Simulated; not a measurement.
# NiMnF6, a composed functional +U: a self-consistent calculation at fixed positions

Program: an electronic-structure code (development build), plane waves with its own PAW datasets. The cell is a known structure type with other elements put in, at an estimated volume. It was generated, and needn't be a real material.

## Input

Lengths are in Å, energies in eV and positions fractional. Keys for the starting density, mixing and convergence are left out.

```yaml
crystal:
  lattice:
    - [2.53434487, 4.38960669, 0.0]
    - [-2.53434487, 4.38960669, 0.0]
    - [0.0, -2.92640479, 4.41472519]
  atoms:
    - { symbol: Ni, position: [0.0, 0.0, 0.0] }
    - { symbol: Mn, position: [0.5, 0.5, 0.5] }
    - { symbol: F, position: [0.421, 0.809, 0.249] }
    - { symbol: F, position: [0.019, 0.421, 0.249] }
    - { symbol: F, position: [0.809, 0.019, 0.249] }
    - { symbol: F, position: [0.579, 0.191, 0.751] }
    - { symbol: F, position: [0.981, 0.579, 0.751] }
    - { symbol: F, position: [0.191, 0.981, 0.751] }
kpoints:
  mp_grid: { grid: [4, 4, 4], shift: [0.0, 0.0, 0.0] }
magnetization:
  spin_polarized: false
scf:
  occupations: { method: fermi_dirac }
  lower_state_search: "off"
hamiltonian:
  pseudopotentials: { kind: paw }
  xc: { exchange: r2scan, correlation: pbe }
  hubbard:
    projectors: all-electron-ortho-atomic
    sites:
      - { species: Mn, l: d, u_eff: 2.82 }
      - { species: Ni, l: d, u_eff: 3.11 }
basis:
  ecutwfc: 500
```

## Result

- Free energy: -14597.4757 eV per cell, -1824.6845 eV per atom (its zero depends on the PAW datasets)
- Energy extrapolated to zero smearing: -14597.3667 eV per cell
- Valence electrons: 75
- k-points at the start of the run: 14
- Spin: not polarised

Electrons near each atom are the smooth valence density's integral over a sphere (radii in Å: Ni 1.38, Mn 1.40, F 0.96). The spheres may overlap, only waves up to 11 Å⁻¹ are summed, and the values aren't ionic charges.

| Atom | Electrons |
|---|---|
| Ni 1 | 18.03 |
| Mn 2 | 13.48 |
| F 3 | 6.65 |
| F 4 | 6.65 |
| F 5 | 6.65 |
| F 6 | 6.65 |
| F 7 | 6.65 |
| F 8 | 6.65 |

Eigenvalues of the Hubbard occupation matrices (for one spin):

- Ni 1 3d: 0.48 0.48 1.00 1.00 1.00
- Mn 2 3d: 0.08 0.08 0.72 0.72 0.99

Long-wave Fourier components of the smooth valence density, as its integral over the cell times exp(-iG·r), in electrons:

| h k l | d, Å | Re | Im |
|---|---|---|---|
| 0 0 1 | 4.415 | 3.42 | 0.00 |
| 1 0 0 | 4.167 | 9.02 | 0.00 |
| 0 1 0 | 4.167 | 9.02 | 0.00 |
| 1 1 -1 | 4.167 | 9.02 | 0.00 |
| 1 0 -1 | 3.659 | 21.5 | 0.00 |
| 0 1 -1 | 3.659 | 21.5 | 0.00 |
| 1 1 0 | 3.659 | 21.5 | 0.00 |
| 0 1 1 | 2.643 | 25.2 | 0.00 |
| 1 0 1 | 2.643 | 25.2 | 0.00 |
| 1 1 -2 | 2.643 | 25.2 | 0.00 |
| 1 2 -1 | 2.534 | 8.30 | 0.00 |
| 1 -1 0 | 2.534 | 8.30 | 0.00 |
| 2 1 -1 | 2.534 | 8.30 | 0.00 |
| 0 1 -2 | 2.268 | -1.49 | 0.00 |

A later search on this cell and these settings reached a state 58 meV per atom lower, so the state above isn't the ground state.
